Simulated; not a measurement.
# BeMg, PBE: a self-consistent calculation at fixed positions

Program: an electronic-structure code (development build), plane waves with its own PAW datasets. The cell is a known structure type with other elements put in, at an estimated volume. It was generated, and needn't be a real material.

## Input

Lengths are in Å, energies in eV and positions fractional. Keys for the starting density, mixing and convergence are left out.

```yaml
crystal:
  lattice:
    - [3.050899, 0.0, 0.0]
    - [0.0, 3.050899, 0.0]
    - [0.0, 0.0, 3.050899]
  atoms:
    - { symbol: Be, position: [0.5, 0.5, 0.5] }
    - { symbol: Mg, position: [0.0, 0.0, 0.0] }
kpoints:
  mp_grid: { grid: [6, 6, 6], shift: [0.5, 0.5, 0.5] }
magnetization:
  spin_polarized: false
scf:
  occupations: { method: fermi_dirac }
  lower_state_search: "off"
hamiltonian:
  pseudopotentials: { kind: paw }
  xc: pbe
basis:
  ecutwfc: 420
```

## Result

- Free energy: -2015.7340 eV per cell, -1007.8670 eV per atom (its zero depends on the PAW datasets)
- Energy extrapolated to zero smearing: -2015.7182 eV per cell
- Valence electrons: 12
- k-points at the start of the run: 10
- Spin: not polarised

Electrons near each atom are the smooth valence density's integral over a sphere (radii in Å: Be 1.31, Mg 1.40). The spheres may overlap, only waves up to 11 Å⁻¹ are summed, and the values aren't ionic charges.

| Atom | Electrons |
|---|---|
| Be 1 | 1.69 |
| Mg 2 | 9.13 |

Long-wave Fourier components of the smooth valence density, as its integral over the cell times exp(-iG·r), in electrons:

| h k l | d, Å | Re | Im |
|---|---|---|---|
| 0 0 1 | 3.051 | 6.57 | 0.00 |
| 0 1 0 | 3.051 | 6.57 | 0.00 |
| 1 0 0 | 3.051 | 6.57 | 0.00 |
| 0 1 1 | 2.157 | 6.06 | 0.00 |
| 0 1 -1 | 2.157 | 6.06 | 0.00 |
| 1 0 1 | 2.157 | 6.06 | 0.00 |
| 1 0 -1 | 2.157 | 6.06 | 0.00 |
| 1 1 0 | 2.157 | 6.06 | 0.00 |
| 1 -1 0 | 2.157 | 6.06 | 0.00 |
| 1 1 1 | 1.761 | 5.35 | 0.00 |
| 1 1 -1 | 1.761 | 5.35 | 0.00 |
| 1 -1 1 | 1.761 | 5.35 | 0.00 |
| 1 -1 -1 | 1.761 | 5.35 | 0.00 |
| 0 0 2 | 1.525 | 4.63 | 0.00 |

This state isn't known to be the ground state.
